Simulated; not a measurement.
# O8S2Ni2, PBE: a self-consistent calculation at fixed positions

Program: an electronic-structure code (development build), plane waves with its own PAW datasets. The cell matches entry 2310561 of the Crystallography Open Database, at 1.041 times its volume per atom.

## Input

Lengths are in Å, energies in eV and positions fractional. Keys for the starting density, mixing and convergence are left out.

```yaml
crystal:
  lattice:
    - [2.612281, 3.97391, 0.0]
    - [2.612281, -3.97391, 0.0]
    - [0.0, 0.0, -6.423525]
  atoms:
    - { symbol: O, position: [0.25, 0.75, 0.95] }
    - { symbol: O, position: [0.75, 0.25, 0.45] }
    - { symbol: O, position: [0.75, 0.25, 0.05] }
    - { symbol: O, position: [0.25, 0.75, 0.55] }
    - { symbol: S, position: [0.36, 0.64, 0.75] }
    - { symbol: S, position: [0.64, 0.36, 0.25] }
    - { symbol: Ni, position: [0.0, 0.0, 0.0] }
    - { symbol: Ni, position: [0.0, 0.0, 0.5] }
    - { symbol: O, position: [0.73, 0.77, 0.75] }
    - { symbol: O, position: [0.27, 0.23, 0.25] }
    - { symbol: O, position: [0.77, 0.73, 0.25] }
    - { symbol: O, position: [0.23, 0.27, 0.75] }
kpoints:
  mp_grid: { grid: [4, 4, 3], shift: [0.0, 0.0, 0.5] }
magnetization:
  spin_polarized: false
scf:
  occupations: { method: fermi_dirac }
  lower_state_search: "off"
hamiltonian:
  pseudopotentials: { kind: paw }
  xc: pbe
basis:
  ecutwfc: 420
```

## Result

- Free energy: -18013.8479 eV per cell, -1501.1540 eV per atom (its zero depends on the PAW datasets)
- Energy extrapolated to zero smearing: -18013.7271 eV per cell
- Valence electrons: 96
- k-points at the start of the run: 14
- Spin: not polarised

Electrons near each atom are the smooth valence density's integral over a sphere (radii in Å: O 0.95, S 1.32, Ni 1.38). The spheres may overlap, only waves up to 11 Å⁻¹ are summed, and the values aren't ionic charges.

| Atom | Electrons |
|---|---|
| O 1 | 5.80 |
| O 2 | 5.80 |
| O 3 | 5.80 |
| O 4 | 5.80 |
| S 5 | 8.25 |
| S 6 | 8.25 |
| Ni 7 | 17.63 |
| Ni 8 | 17.63 |
| O 9 | 5.76 |
| O 10 | 5.76 |
| O 11 | 5.76 |
| O 12 | 5.76 |

Long-wave Fourier components of the smooth valence density, as its integral over the cell times exp(-iG·r), in electrons:

| h k l | d, Å | Re | Im |
|---|---|---|---|
| 0 1 0 | 4.366 | 26.1 | 0.00 |
| 1 0 0 | 4.366 | 26.1 | 0.00 |
| 1 -1 0 | 3.974 | 27.8 | 0.00 |
| 1 0 1 | 3.611 | 10.5 | 0.00 |
| 1 0 -1 | 3.611 | -10.5 | 0.00 |
| 0 1 1 | 3.611 | -10.5 | 0.00 |
| 0 1 -1 | 3.611 | 10.5 | 0.00 |
| 1 -1 1 | 3.380 | -9.86 | 0.00 |
| 1 -1 -1 | 3.380 | 9.86 | 0.00 |
| 0 0 2 | 3.212 | 19.3 | 0.00 |
| 1 1 0 | 2.612 | 28.3 | 0.00 |
| 0 1 2 | 2.587 | 27.2 | 0.00 |
| 0 1 -2 | 2.587 | 27.2 | 0.00 |
| 1 0 2 | 2.587 | 27.2 | 0.00 |

This state isn't known to be the ground state.
